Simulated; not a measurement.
# Ba2CaOsO6, PBE: a self-consistent calculation at fixed positions

Program: an electronic-structure code (development build), plane waves with its own PAW datasets. The cell is strained, with displaced atoms. It was generated, and needn't be a real material.

## Input

Lengths are in Å, energies in eV and positions fractional. Keys for the starting density, mixing and convergence are left out.

```yaml
crystal:
  lattice:
    - [-0.01329, 4.236488, 4.121072]
    - [4.266844, -0.046008, 4.15379]
    - [4.163314, 4.165676, 0.057522]
  atoms:
    - { symbol: Ba, position: [0.25438, 0.278273, 0.238953] }
    - { symbol: Ba, position: [0.761865, 0.814831, 0.672629] }
    - { symbol: Ca, position: [0.508803, 0.454605, 0.552207] }
    - { symbol: Os, position: [0.961981, 0.957179, 0.03463] }
    - { symbol: O, position: [0.739801, 0.253924, 0.261085] }
    - { symbol: O, position: [0.257966, 0.752257, 0.258637] }
    - { symbol: O, position: [0.225972, 0.792129, 0.76844] }
    - { symbol: O, position: [0.769688, 0.251528, 0.794492] }
    - { symbol: O, position: [0.216017, 0.260864, 0.733987] }
    - { symbol: O, position: [0.772734, 0.759827, 0.234341] }
kpoints:
  mp_grid: { grid: [4, 4, 4], shift: [0.0, 0.5, 0.5] }
magnetization:
  spin_polarized: false
scf:
  occupations: { method: fermi_dirac }
  lower_state_search: "off"
hamiltonian:
  pseudopotentials: { kind: paw }
  xc: pbe
basis:
  ecutwfc: 420
```

## Result

- Free energy: -28508.2037 eV per cell, -2850.8204 eV per atom (its zero depends on the PAW datasets)
- Energy extrapolated to zero smearing: -28508.1351 eV per cell
- Valence electrons: 82
- k-points at the start of the run: 32
- Spin: not polarised

Electrons near each atom are the smooth valence density's integral over a sphere (radii in Å: Ba 1.40, Ca 1.40, Os 1.40, O 0.95). The spheres may overlap, only waves up to 11 Å⁻¹ are summed, and the values aren't ionic charges.

| Atom | Electrons |
|---|---|
| Ba 1 | 7.38 |
| Ba 2 | 7.44 |
| Ca 3 | 9.10 |
| Os 4 | 16.22 |
| O 5 | 5.62 |
| O 6 | 5.55 |
| O 7 | 5.71 |
| O 8 | 5.72 |
| O 9 | 5.63 |
| O 10 | 6.04 |

Long-wave Fourier components of the smooth valence density, as its integral over the cell times exp(-iG·r), in electrons:

| h k l | d, Å | Re | Im |
|---|---|---|---|
| 0 1 0 | 4.900 | 7.18 | 0.24 |
| 1 0 0 | 4.848 | 7.40 | 3.16 |
| 1 1 1 | 4.831 | 9.54 | 3.29 |
| 0 0 1 | 4.742 | 3.63 | -0.98 |
| 1 0 1 | 4.223 | 18.1 | -0.71 |
| 0 1 1 | 4.220 | 18.2 | 1.39 |
| 1 1 0 | 4.108 | 17.4 | 9.62 |
| 1 -1 0 | 3.027 | 12.2 | -1.19 |
| 1 2 1 | 2.976 | 10.6 | 3.30 |
| 2 1 1 | 2.954 | 12.0 | 4.74 |
| 1 1 2 | 2.944 | 12.1 | 6.70 |
| 0 1 -1 | 2.935 | 8.78 | 3.63 |
| 1 0 -1 | 2.912 | 10.4 | 2.79 |
| 0 2 1 | 2.572 | -0.65 | 2.11 |

This state isn't known to be the ground state.
